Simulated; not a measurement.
# YV2O8K3, a composed functional: a self-consistent calculation at fixed positions

Program: an electronic-structure code (development build), plane waves with its own PAW datasets. The cell is strained, with displaced atoms. It was generated, and needn't be a real material.

## Input

Lengths are in Å, energies in eV and positions fractional. Keys for the starting density, mixing and convergence are left out.

```yaml
crystal:
  lattice:
    - [5.99657833, 0.0372439, 0.02924307]
    - [-2.96603498, 5.1930115, -0.00269248]
    - [0.03788653, 0.01784584, 7.87591093]
  atoms:
    - { symbol: "Y", position: [0.00484173, 0.01855365, 0.4914418], spin: 0.0 }
    - { symbol: V, position: [0.67769182, 0.34429694, 0.74593422], spin: 2.0 }
    - { symbol: V, position: [0.35327934, 0.67867259, 0.24736662], spin: 2.0 }
    - { symbol: O, position: [0.68820429, 0.35502595, 0.96717504], spin: 0.0 }
    - { symbol: O, position: [0.33478257, 0.6666174, 0.03491911], spin: 0.0 }
    - { symbol: O, position: [0.34906691, 0.17439019, 0.67430467], spin: 0.0 }
    - { symbol: O, position: [0.83674279, 0.18469855, 0.68384507], spin: 0.0 }
    - { symbol: O, position: [0.84825029, 0.64525307, 0.66972004], spin: 0.0 }
    - { symbol: O, position: [0.19168, 0.36114996, 0.33664313], spin: 0.0 }
    - { symbol: O, position: [0.18157713, 0.82133072, 0.34298291], spin: 0.0 }
    - { symbol: O, position: [0.63253976, 0.82737982, 0.32538144], spin: 0.0 }
    - { symbol: K, position: [0.6688668, 0.32291031, 0.27856893], spin: 0.0 }
    - { symbol: K, position: [0.31381616, 0.63674208, 0.70093392], spin: 0.0 }
    - { symbol: K, position: [0.98534613, 0.99815404, 0.01056751], spin: 0.0 }
kpoints:
  mp_grid: { grid: [4, 4, 3], shift: [0.0, 0.5, 0.5] }
magnetization:
  spin_polarized: true
scf:
  occupations: { method: fermi_dirac, width: 0.0157 }
hamiltonian:
  pseudopotentials: { kind: paw }
  xc:
    exchange: { pbe: { weight: 1.0, kappa: 0.694, mu: 0.1071 } }
    correlation: pbe
basis:
  ecutwfc: 420
```

## Result

- Free energy: -18528.4992 eV per cell, -1323.4642 eV per atom (its zero depends on the PAW datasets)
- Energy extrapolated to zero smearing: -18528.4992 eV per cell
- Valence electrons: 112
- k-points at the start of the run: 24
- Spin: collinear, with every site's spin moment under 0.01 μB

Electrons near each atom are the smooth valence density's integral over a sphere (radii in Å: Y 1.40, V 1.40, O 0.95, K 1.40). The spheres may overlap, only waves up to 11 Å⁻¹ are summed, and the values aren't ionic charges.

| Atom | Electrons |
|---|---|
| Y 1 | 8.96 |
| V 2 | 14.55 |
| V 3 | 15.01 |
| O 4 | 5.60 |
| O 5 | 5.64 |
| O 6 | 5.63 |
| O 7 | 5.70 |
| O 8 | 5.71 |
| O 9 | 5.68 |
| O 10 | 5.65 |
| O 11 | 5.82 |
| K 12 | 7.86 |
| K 13 | 7.84 |
| K 14 | 7.78 |

Long-wave Fourier components of the smooth valence density, as its integral over the cell times exp(-iG·r), in electrons:

| h k l | d, Å | Re | Im |
|---|---|---|---|
| 0 0 1 | 7.876 | -10.8 | -0.70 |
| 1 0 0 | 5.225 | -3.81 | 0.02 |
| 0 1 0 | 5.211 | -6.79 | -0.70 |
| 1 -1 0 | 5.170 | -5.95 | 2.05 |
| 1 0 1 | 4.376 | -22.5 | 7.10 |
| 0 1 1 | 4.355 | 12.7 | -2.67 |
| 0 1 -1 | 4.337 | -24.1 | 3.95 |
| 1 -1 1 | 4.334 | 13.2 | -0.69 |
| 1 0 -1 | 4.333 | 10.7 | -0.63 |
| 1 -1 -1 | 4.310 | -23.7 | 0.52 |
| 0 0 2 | 3.938 | -24.3 | -1.28 |
| 1 0 2 | 3.161 | 19.0 | -1.67 |
| 0 1 2 | 3.148 | 17.3 | 2.73 |
| 1 -1 2 | 3.142 | 17.5 | 0.25 |

This state isn't known to be the ground state.
